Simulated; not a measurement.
# OCH2, a composed functional: a self-consistent calculation at fixed positions

Program: an electronic-structure code (development build), plane waves with its own PAW datasets. The system is an isolated atom, molecule or cluster in a periodic box.

## Input

Lengths are in Å, energies in eV and positions fractional. Keys for the starting density, mixing and convergence are left out.

```yaml
crystal:
  lattice:
    - [10.239539, 0.0, 0.0]
    - [0.0, 10.799352, 0.0]
    - [0.0, 0.0, 9.775756]
  atoms:
    - { symbol: O, position: [0.539889089, 0.594805167, 0.478256294] }
    - { symbol: C, position: [0.505779193, 0.490238913, 0.504495147] }
    - { symbol: H, position: [0.572652464, 0.405194833, 0.447621817] }
    - { symbol: H, position: [0.427347536, 0.46862851, 0.552378183] }
kpoints:
  mp_grid: { grid: [1, 1, 1], shift: [0.0, 0.0, 0.0] }
magnetization:
  spin_polarized: false
scf:
  occupations: { method: cold, width: 0.1082 }
  lower_state_search: "off"
hamiltonian:
  pseudopotentials: { kind: paw }
  xc: { exchange: rpbe, correlation: lyp }
basis:
  ecutwfc: 420
```

## Result

- Free energy: -852.5205 eV per cell, -213.1301 eV per atom (its zero depends on the PAW datasets)
- Energy extrapolated to zero smearing: -852.5205 eV per cell
- Valence electrons: 12
- k-points at the start of the run: 1
- Spin: not polarised

Electrons near each atom are the smooth valence density's integral over a sphere (radii in Å: O 0.95, C 1.06, H 0.66). The spheres may overlap, only waves up to 11 Å⁻¹ are summed, and the values aren't ionic charges.

| Atom | Electrons |
|---|---|
| O 1 | 5.90 |
| C 2 | 5.03 |
| H 3 | 0.71 |
| H 4 | 1.07 |

Long-wave Fourier components of the smooth valence density, as its integral over the cell times exp(-iG·r), in electrons:

| h k l | d, Å | Re | Im |
|---|---|---|---|
| 0 1 0 | 10.799 | -10.3 | 2.50 |
| 1 0 0 | 10.239 | -11.2 | 1.68 |
| 0 0 1 | 9.776 | -11.3 | -0.75 |
| 1 1 0 | 7.431 | 8.94 | -3.70 |
| 1 -1 0 | 7.431 | 10.3 | 1.08 |
| 0 1 1 | 7.247 | 10.1 | -1.88 |
| 0 1 -1 | 7.247 | 9.41 | -2.97 |
| 1 0 1 | 7.071 | 11.0 | -0.90 |
| 1 0 -1 | 7.071 | 10.1 | -2.29 |
| 1 1 1 | 5.916 | -9.17 | 3.08 |
| 1 1 -1 | 5.916 | -7.74 | 4.04 |
| 1 -1 1 | 5.916 | -9.80 | -1.60 |
| 1 -1 -1 | 5.916 | -9.68 | -0.53 |
| 0 2 0 | 5.400 | 6.22 | -3.68 |

This state isn't known to be the ground state.
